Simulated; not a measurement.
# Cd2S2Tb2H2, PBE: a self-consistent calculation at fixed positions

Program: an electronic-structure code (development build), plane waves with its own PAW datasets. The cell is a known structure type with other elements put in, at an estimated volume. It was generated, and needn't be a real material.

## Input

Lengths are in Å, energies in eV and positions fractional. Keys for the starting density, mixing and convergence are left out.

```yaml
crystal:
  lattice:
    - [3.89226643, 0.0, 0.0]
    - [-1.94613371, 3.37080211, 0.0]
    - [0.0, 0.0, 10.86548715]
  atoms:
    - { symbol: Cd, position: [0.3333, 0.6667, 0.00791] }
    - { symbol: Cd, position: [0.6666, 0.3333, 0.50791] }
    - { symbol: S, position: [0.0, 0.0, 0.0892] }
    - { symbol: S, position: [0.0, 0.0, 0.5892] }
    - { symbol: Tb, position: [0.3333, 0.6667, 0.3433] }
    - { symbol: Tb, position: [0.6666, 0.3333, 0.8433] }
    - { symbol: H, position: [0.0, 0.0, 0.18] }
    - { symbol: H, position: [0.0, 0.0, 0.68] }
kpoints:
  mp_grid: { grid: [5, 5, 2], shift: [0.0, 0.0, 0.5] }
magnetization:
  spin_polarized: true
scf:
  occupations: { method: fermi_dirac }
hamiltonian:
  pseudopotentials: { kind: paw }
  xc: pbe
basis:
  ecutwfc: 420
```

## Result

- Free energy: -38221.6962 eV per cell, -4777.7120 eV per atom (its zero depends on the PAW datasets)
- Energy extrapolated to zero smearing: -38221.4431 eV per cell
- Valence electrons: 92
- k-points at the start of the run: 15
- Spin: collinear
- Total spin moment of the cell: about 12.6 μB

Electrons near each atom are the smooth valence density's integral over a sphere (radii in Å: Cd 1.40, S 1.32, Tb 1.40, H 0.66). The spheres may overlap, only waves up to 11 Å⁻¹ are summed, and the values aren't ionic charges. The spin moments are the program's own, from other spheres that don't overlap.

| Atom | Electrons | Spin moment, μB |
|---|---|---|
| Cd 1 | 19.24 | 0.01 |
| Cd 2 | 19.24 | 0.01 |
| S 3 | 6.07 | 0.00 |
| S 4 | 6.07 | 0.00 |
| Tb 5 | 16.87 | 5.79 |
| Tb 6 | 16.87 | 5.79 |
| H 7 | 1.24 | 0.00 |
| H 8 | 1.24 | 0.00 |

Long-wave Fourier components of the smooth valence density, as its integral over the cell times exp(-iG·r), in electrons:

| h k l | d, Å | Re | Im |
|---|---|---|---|
| 0 0 2 | 5.433 | 25.4 | 16.3 |
| 0 1 0 | 3.371 | -19.4 | 0.00 |
| 1 0 0 | 3.371 | -19.4 | -0.01 |
| 1 -1 0 | 3.371 | -19.4 | -0.01 |
| 0 1 1 | 3.219 | 18.6 | 12.8 |
| 0 1 -1 | 3.219 | -18.6 | 12.8 |
| 1 0 1 | 3.219 | -18.6 | -12.8 |
| 1 0 -1 | 3.219 | 18.6 | -12.8 |
| 1 -1 1 | 3.219 | 18.6 | 12.8 |
| 1 -1 -1 | 3.219 | -18.6 | 12.8 |
| 0 1 2 | 2.864 | -7.35 | -14.4 |
| 0 1 -2 | 2.864 | -7.35 | 14.4 |
| 1 0 2 | 2.864 | -7.36 | -14.4 |
| 1 0 -2 | 2.864 | -7.36 | 14.4 |

This state isn't known to be the ground state. An open f shell has many self-consistent states, and a run often ends in a higher one.
